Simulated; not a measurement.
# SiAs6C2, a composed functional: a self-consistent calculation at fixed positions

Program: an electronic-structure code (development build), plane waves with its own PAW datasets. The cell is a known structure type with other elements put in, at an estimated volume. It was generated, and needn't be a real material.

## Input

Lengths are in Å, energies in eV and positions fractional. Keys for the starting density, mixing and convergence are left out.

```yaml
crystal:
  lattice:
    - [6.814157, 0.0, 0.0]
    - [-3.407079, 5.901238, 0.0]
    - [0.0, 0.0, 5.642974]
  atoms:
    - { symbol: Si, position: [0.0, 0.0, 0.0] }
    - { symbol: As, position: [0.136, 0.864, 0.2] }
    - { symbol: As, position: [0.136, 0.272, 0.2] }
    - { symbol: As, position: [0.728, 0.864, 0.2] }
    - { symbol: As, position: [0.864, 0.136, 0.8] }
    - { symbol: As, position: [0.272, 0.136, 0.8] }
    - { symbol: As, position: [0.864, 0.728, 0.8] }
    - { symbol: C, position: [0.33333, 0.66667, 0.25] }
    - { symbol: C, position: [0.66667, 0.33333, 0.75] }
kpoints:
  mp_grid: { grid: [3, 3, 3], shift: [0.0, 0.0, 0.5] }
magnetization:
  spin_polarized: false
scf:
  occupations: { method: fermi_dirac }
  lower_state_search: "off"
hamiltonian:
  pseudopotentials: { kind: paw }
  xc: { exchange: { b88: 0.26, rpbe: 0.74 }, correlation: pbe }
basis:
  ecutwfc: 420
```

## Result

- Free energy: -30297.8143 eV per cell, -3366.4238 eV per atom (its zero depends on the PAW datasets)
- Energy extrapolated to zero smearing: -30297.6977 eV per cell
- Valence electrons: 102
- k-points at the start of the run: 7
- Spin: not polarised

Electrons near each atom are the smooth valence density's integral over a sphere (radii in Å: Si 1.40, As 1.40, C 1.06). The spheres may overlap, only waves up to 11 Å⁻¹ are summed, and the values aren't ionic charges.

| Atom | Electrons |
|---|---|
| Si 1 | 7.30 |
| As 2 | 14.26 |
| As 3 | 14.26 |
| As 4 | 14.26 |
| As 5 | 14.26 |
| As 6 | 14.26 |
| As 7 | 14.26 |
| C 8 | 3.17 |
| C 9 | 3.17 |

Long-wave Fourier components of the smooth valence density, as its integral over the cell times exp(-iG·r), in electrons:

| h k l | d, Å | Re | Im |
|---|---|---|---|
| 1 0 0 | 5.901 | 30.6 | 0.00 |
| 1 -1 0 | 5.901 | 30.6 | 0.00 |
| 0 1 0 | 5.901 | 30.6 | 0.00 |
| 0 0 1 | 5.643 | 27.1 | 0.00 |
| 1 0 1 | 4.078 | -5.89 | 0.00 |
| 1 0 -1 | 4.078 | 27.3 | 0.00 |
| 1 -1 1 | 4.078 | 27.3 | 0.00 |
| 1 -1 -1 | 4.078 | -5.89 | 0.00 |
| 0 1 1 | 4.078 | 27.3 | 0.00 |
| 0 1 -1 | 4.078 | -5.89 | 0.00 |
| 2 -1 0 | 3.407 | -7.62 | 0.00 |
| 1 1 0 | 3.407 | -7.62 | 0.00 |
| 1 -2 0 | 3.407 | -7.62 | 0.00 |
| 2 0 0 | 2.951 | -25.4 | 0.00 |

This state isn't known to be the ground state.
